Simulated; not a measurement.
# Ni2Sn2F12, PBE +U: a self-consistent calculation at fixed positions

Program: an electronic-structure code (development build), plane waves with its own PAW datasets. The cell matches entry 1537436 of the Crystallography Open Database, at 0.979 times its volume per atom.

## Input

Lengths are in Å, energies in eV and positions fractional. Keys for the starting density, mixing and convergence are left out.

```yaml
crystal:
  lattice:
    - [0.0, 2.95386829, 9.11169805]
    - [5.11626472, 0.0, 0.0]
    - [0.0, -2.95387822, 4.55584903]
  atoms:
    - { symbol: Ni, position: [0.0, 0.5, 0.5] }
    - { symbol: Ni, position: [0.5, 0.0, 0.5] }
    - { symbol: Sn, position: [0.0, 0.0, 0.0] }
    - { symbol: Sn, position: [0.5, 0.5, 0.0] }
    - { symbol: F, position: [0.115, 0.306, 0.019] }
    - { symbol: F, position: [0.615, 0.806, 0.019] }
    - { symbol: F, position: [0.22, 0.799, 0.809] }
    - { symbol: F, position: [0.72, 0.299, 0.809] }
    - { symbol: F, position: [0.414, 0.395, 0.421] }
    - { symbol: F, position: [0.914, 0.895, 0.421] }
    - { symbol: F, position: [0.385, 0.194, 0.981] }
    - { symbol: F, position: [0.885, 0.694, 0.981] }
    - { symbol: F, position: [0.28, 0.701, 0.191] }
    - { symbol: F, position: [0.78, 0.201, 0.191] }
    - { symbol: F, position: [0.086, 0.105, 0.579] }
    - { symbol: F, position: [0.586, 0.605, 0.579] }
kpoints:
  mp_grid: { grid: [3, 4, 4], shift: [0.0, 0.0, 0.5] }
magnetization:
  spin_polarized: true
scf:
  occupations: { method: fermi_dirac }
hamiltonian:
  pseudopotentials: { kind: paw }
  xc: pbe
  hubbard: { projectors: atomic, sites: [{ species: Ni, l: d, u_eff: 1.38 }] }
basis:
  ecutwfc: 420
```

## Result

- Free energy: -33425.0379 eV per cell, -2089.0649 eV per atom (its zero depends on the PAW datasets)
- Energy extrapolated to zero smearing: -33425.0378 eV per cell
- Valence electrons: 148
- k-points at the start of the run: 24
- Spin: collinear
- Total spin moment of the cell: about 4.0 μB

Electrons near each atom are the smooth valence density's integral over a sphere (radii in Å: Ni 1.38, Sn 1.40, F 0.96). The spheres may overlap, only waves up to 11 Å⁻¹ are summed, and the values aren't ionic charges. The spin moments are the program's own, from other spheres that don't overlap.

| Atom | Electrons | Spin moment, μB |
|---|---|---|
| Ni 1 | 16.48 | 1.75 |
| Ni 2 | 16.48 | 1.75 |
| Sn 3 | 13.11 | 0.00 |
| Sn 4 | 13.11 | 0.00 |
| F 5 | 6.71 | 0.04 |
| F 6 | 6.71 | 0.04 |
| F 7 | 6.71 | 0.04 |
| F 8 | 6.71 | 0.04 |
| F 9 | 6.71 | 0.04 |
| F 10 | 6.71 | 0.04 |
| F 11 | 6.71 | 0.04 |
| F 12 | 6.71 | 0.04 |
| F 13 | 6.71 | 0.04 |
| F 14 | 6.71 | 0.04 |
| F 15 | 6.71 | 0.04 |
| F 16 | 6.71 | 0.04 |

Long-wave Fourier components of the smooth valence density, as its integral over the cell times exp(-iG·r), in electrons:

| h k l | d, Å | Re | Im |
|---|---|---|---|
| 2 0 1 | 4.556 | -9.43 | 0.00 |
| 1 1 0 | 4.215 | 1.83 | 0.00 |
| 1 -1 0 | 4.215 | 1.83 | 0.00 |
| 0 0 1 | 4.215 | 1.83 | 0.00 |
| 1 1 1 | 3.718 | 39.3 | 0.00 |
| 1 -1 1 | 3.718 | 39.3 | 0.00 |
| 2 0 0 | 3.718 | 39.3 | 0.00 |
| 2 0 2 | 2.706 | 47.1 | 0.00 |
| 3 1 1 | 2.706 | 47.1 | 0.00 |
| 3 -1 1 | 2.706 | 47.1 | 0.00 |
| 0 2 0 | 2.558 | 12.4 | 0.00 |
| 1 1 -1 | 2.558 | 12.4 | 0.00 |
| 1 -1 -1 | 2.558 | 12.4 | 0.00 |
| 3 1 2 | 2.326 | -19.6 | 0.00 |

This state isn't known to be the ground state.
